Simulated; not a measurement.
# Sc2P2F8, r2SCAN: a self-consistent calculation at fixed positions

Program: an electronic-structure code (development build), plane waves with its own PAW datasets. The cell is a known structure type with other elements put in, at an estimated volume. It was generated, and needn't be a real material.

## Input

Lengths are in Å, energies in eV and positions fractional. Keys for the starting density, mixing and convergence are left out.

```yaml
crystal:
  lattice:
    - [-3.51423, 3.51423, 3.095665]
    - [3.51423, -3.51423, 3.095665]
    - [3.51423, 3.51423, -3.095665]
  atoms:
    - { symbol: Sc, position: [0.875, 0.125, 0.75] }
    - { symbol: Sc, position: [0.125, 0.875, 0.25] }
    - { symbol: P, position: [0.625, 0.375, 0.25] }
    - { symbol: P, position: [0.375, 0.625, 0.75] }
    - { symbol: F, position: [0.6376, 0.2071, 0.4305] }
    - { symbol: F, position: [0.2071, 0.2766, 0.5695] }
    - { symbol: F, position: [0.2766, 0.2071, 0.0695] }
    - { symbol: F, position: [0.2071, 0.6376, 0.9305] }
    - { symbol: F, position: [0.3624, 0.7929, 0.5695] }
    - { symbol: F, position: [0.7929, 0.3624, 0.0695] }
    - { symbol: F, position: [0.7234, 0.7929, 0.9305] }
    - { symbol: F, position: [0.7929, 0.7234, 0.4305] }
kpoints:
  mp_grid: { grid: [4, 4, 4], shift: [0.0, 0.0, 0.0] }
magnetization:
  spin_polarized: false
scf:
  occupations: { method: fermi_dirac, width: 0.1117 }
  lower_state_search: "off"
hamiltonian:
  pseudopotentials: { kind: paw }
  xc: r2scan
basis:
  ecutwfc: 500
```

## Result

- Free energy: -12268.4585 eV per cell, -1022.3715 eV per atom (its zero depends on the PAW datasets)
- Energy extrapolated to zero smearing: -12268.1992 eV per cell
- Valence electrons: 88
- k-points at the start of the run: 13
- Spin: not polarised

Electrons near each atom are the smooth valence density's integral over a sphere (radii in Å: Sc 1.40, P 1.39, F 0.96). The spheres may overlap, only waves up to 11 Å⁻¹ are summed, and the values aren't ionic charges.

| Atom | Electrons |
|---|---|
| Sc 1 | 9.59 |
| Sc 2 | 9.59 |
| P 3 | 8.23 |
| P 4 | 8.23 |
| F 5 | 6.86 |
| F 6 | 6.86 |
| F 7 | 6.86 |
| F 8 | 6.86 |
| F 9 | 6.86 |
| F 10 | 6.86 |
| F 11 | 6.86 |
| F 12 | 6.86 |

Long-wave Fourier components of the smooth valence density, as its integral over the cell times exp(-iG·r), in electrons:

| h k l | d, Å | Re | Im |
|---|---|---|---|
| 0 1 0 | 4.646 | 3.91 | 0.00 |
| 0 1 -1 | 4.646 | -3.91 | 0.00 |
| 1 0 0 | 4.646 | 3.91 | 0.00 |
| 1 0 -1 | 4.646 | 3.91 | 0.00 |
| 1 -1 -1 | 3.514 | 26.8 | 0.00 |
| 1 -1 1 | 3.514 | -26.8 | 0.00 |
| 0 1 1 | 2.803 | -5.40 | 0.00 |
| 0 1 -2 | 2.803 | 5.40 | 0.00 |
| 1 0 -2 | 2.803 | 5.40 | 0.00 |
| 1 -2 0 | 2.803 | 5.40 | 0.00 |
| 1 -2 1 | 2.803 | 5.40 | 0.00 |
| 2 -1 0 | 2.803 | 5.40 | 0.00 |
| 2 -1 -1 | 2.803 | -5.40 | 0.00 |
| 1 0 1 | 2.803 | 5.40 | 0.00 |

This state isn't known to be the ground state.
